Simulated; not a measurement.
# Au6Sb6, r2SCAN: a self-consistent calculation at fixed positions

Program: an electronic-structure code (development build), plane waves with its own PAW datasets. The cell is a known structure type with other elements put in, at an estimated volume. It was generated, and needn't be a real material.

## Input

Lengths are in Å, energies in eV and positions fractional. Keys for the starting density, mixing and convergence are left out.

```yaml
crystal:
  lattice:
    - [6.1579, 3.555279, 0.0]
    - [6.1579, -3.555279, 0.0]
    - [0.0, 0.0, -5.710498]
  atoms:
    - { symbol: Au, position: [0.0029, 0.9971, 0.0011] }
    - { symbol: Au, position: [0.9971, 0.0029, 0.5011] }
    - { symbol: Au, position: [0.3263, 0.3403, 0.9994] }
    - { symbol: Au, position: [0.6737, 0.6597, 0.4994] }
    - { symbol: Au, position: [0.6597, 0.6737, 0.9994] }
    - { symbol: Au, position: [0.3403, 0.3263, 0.4994] }
    - { symbol: Sb, position: [0.3333, 0.6667, 0.2581] }
    - { symbol: Sb, position: [0.6667, 0.3333, 0.7581] }
    - { symbol: Sb, position: [0.6666, 0.0, 0.2459] }
    - { symbol: Sb, position: [0.3334, 0.0, 0.7459] }
    - { symbol: Sb, position: [0.0, 0.3334, 0.2459] }
    - { symbol: Sb, position: [0.0, 0.6666, 0.7459] }
kpoints:
  mp_grid: { grid: [3, 3, 3], shift: [0.0, 0.0, 0.0] }
magnetization:
  spin_polarized: false
scf:
  occupations: { method: tetrahedron }
  lower_state_search: "off"
hamiltonian:
  pseudopotentials: { kind: paw }
  xc: r2scan
basis:
  ecutwfc: 500
```

## Result

- Free energy: -117973.7981 eV per cell, -9831.1498 eV per atom (its zero depends on the PAW datasets)
- Valence electrons: 204
- k-points at the start of the run: 8
- Spin: not polarised

Electrons near each atom are the smooth valence density's integral over a sphere (radii in Å: Au 1.40, Sb 1.40). The spheres may overlap, only waves up to 11 Å⁻¹ are summed, and the values aren't ionic charges.

| Atom | Electrons |
|---|---|
| Au 1 | 18.09 |
| Au 2 | 18.09 |
| Au 3 | 18.09 |
| Au 4 | 18.09 |
| Au 5 | 18.09 |
| Au 6 | 18.09 |
| Sb 7 | 13.20 |
| Sb 8 | 13.20 |
| Sb 9 | 13.20 |
| Sb 10 | 13.20 |
| Sb 11 | 13.20 |
| Sb 12 | 13.20 |

Long-wave Fourier components of the smooth valence density, as its integral over the cell times exp(-iG·r), in electrons:

| h k l | d, Å | Re | Im |
|---|---|---|---|
| 0 1 0 | 6.158 | 0.03 | 0.00 |
| 1 0 0 | 6.158 | 0.03 | 0.00 |
| 1 1 0 | 6.158 | -0.04 | 0.00 |
| 0 1 1 | 4.187 | -0.01 | 0.36 |
| 0 1 -1 | 4.187 | 0.01 | 0.36 |
| 1 0 1 | 4.187 | 0.01 | -0.36 |
| 1 0 -1 | 4.187 | -0.01 | -0.36 |
| 1 -1 0 | 3.555 | 49.7 | 0.00 |
| 1 2 0 | 3.555 | 49.9 | 0.00 |
| 2 1 0 | 3.555 | 49.9 | 0.00 |
| 0 2 0 | 3.079 | 0.07 | 0.00 |
| 2 0 0 | 3.079 | 0.07 | 0.00 |
| 2 2 0 | 3.079 | 0.06 | 0.00 |
| 1 -1 1 | 3.018 | 46.2 | 3.31 |

This state isn't known to be the ground state.
